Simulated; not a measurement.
# Zn4F8, r2SCAN: a self-consistent calculation at fixed positions

Program: an electronic-structure code (development build), plane waves with its own PAW datasets. The cell is strained, with displaced atoms. It was generated, and needn't be a real material.

## Input

Lengths are in Å, energies in eV and positions fractional. Keys for the starting density, mixing and convergence are left out.

```yaml
crystal:
  lattice:
    - [4.763758, -0.027694, -0.039291]
    - [-0.053865, 4.573623, 3.104441]
    - [0.001523, -4.607614, 3.155471]
  atoms:
    - { symbol: Zn, position: [0.008292, 0.984674, 0.978681] }
    - { symbol: Zn, position: [0.05283, 0.504629, 0.489612] }
    - { symbol: Zn, position: [0.572922, 0.485298, 0.026865] }
    - { symbol: Zn, position: [0.537216, 0.005927, 0.459934] }
    - { symbol: F, position: [0.348412, 0.61483, 0.324501] }
    - { symbol: F, position: [0.279208, 0.192889, 0.88921] }
    - { symbol: F, position: [0.230658, 0.19107, 0.379739] }
    - { symbol: F, position: [0.167518, 0.647532, 0.830756] }
    - { symbol: F, position: [0.64898, 0.842697, 0.208818] }
    - { symbol: F, position: [0.706264, 0.329643, 0.61926] }
    - { symbol: F, position: [0.77364, 0.329764, 0.186477] }
    - { symbol: F, position: [0.772673, 0.857912, 0.650995] }
kpoints:
  mp_grid: { grid: [4, 4, 4], shift: [0.0, 0.0, 0.5] }
magnetization:
  spin_polarized: false
scf:
  occupations: { method: fermi_dirac }
  lower_state_search: "off"
hamiltonian:
  pseudopotentials: { kind: paw }
  xc: r2scan
basis:
  ecutwfc: 500
```

## Result

- Free energy: -19782.9877 eV per cell, -1648.5823 eV per atom (its zero depends on the PAW datasets)
- Energy extrapolated to zero smearing: -19782.9877 eV per cell
- Valence electrons: 104
- k-points at the start of the run: 32
- Spin: not polarised

Electrons near each atom are the smooth valence density's integral over a sphere (radii in Å: Zn 1.40, F 0.96). The spheres may overlap, only waves up to 11 Å⁻¹ are summed, and the values aren't ionic charges.

| Atom | Electrons |
|---|---|
| Zn 1 | 11.44 |
| Zn 2 | 12.04 |
| Zn 3 | 12.18 |
| Zn 4 | 13.94 |
| F 5 | 6.83 |
| F 6 | 6.76 |
| F 7 | 6.79 |
| F 8 | 6.78 |
| F 9 | 7.09 |
| F 10 | 6.78 |
| F 11 | 6.83 |
| F 12 | 6.76 |

Long-wave Fourier components of the smooth valence density, as its integral over the cell times exp(-iG·r), in electrons:

| h k l | d, Å | Re | Im |
|---|---|---|---|
| 0 0 1 | 5.198 | -3.89 | -6.47 |
| 0 1 0 | 5.145 | -2.78 | -3.71 |
| 1 0 0 | 4.763 | -3.93 | 3.44 |
| 0 1 -1 | 4.590 | 1.83 | -1.75 |
| 1 -1 0 | 3.531 | 0.84 | 2.95 |
| 1 0 -1 | 3.524 | 0.45 | -11.1 |
| 1 0 1 | 3.499 | 4.91 | 10.5 |
| 1 1 0 | 3.460 | -2.13 | 4.80 |
| 1 -1 1 | 3.325 | 37.6 | -10.0 |
| 1 1 -1 | 3.285 | 39.8 | -9.05 |
| 0 1 1 | 3.130 | -1.08 | 2.95 |
| 0 1 -2 | 2.761 | 0.50 | -13.0 |
| 0 2 -1 | 2.737 | -1.26 | 3.41 |
| 1 -1 -1 | 2.636 | 17.2 | -12.0 |

This state isn't known to be the ground state.
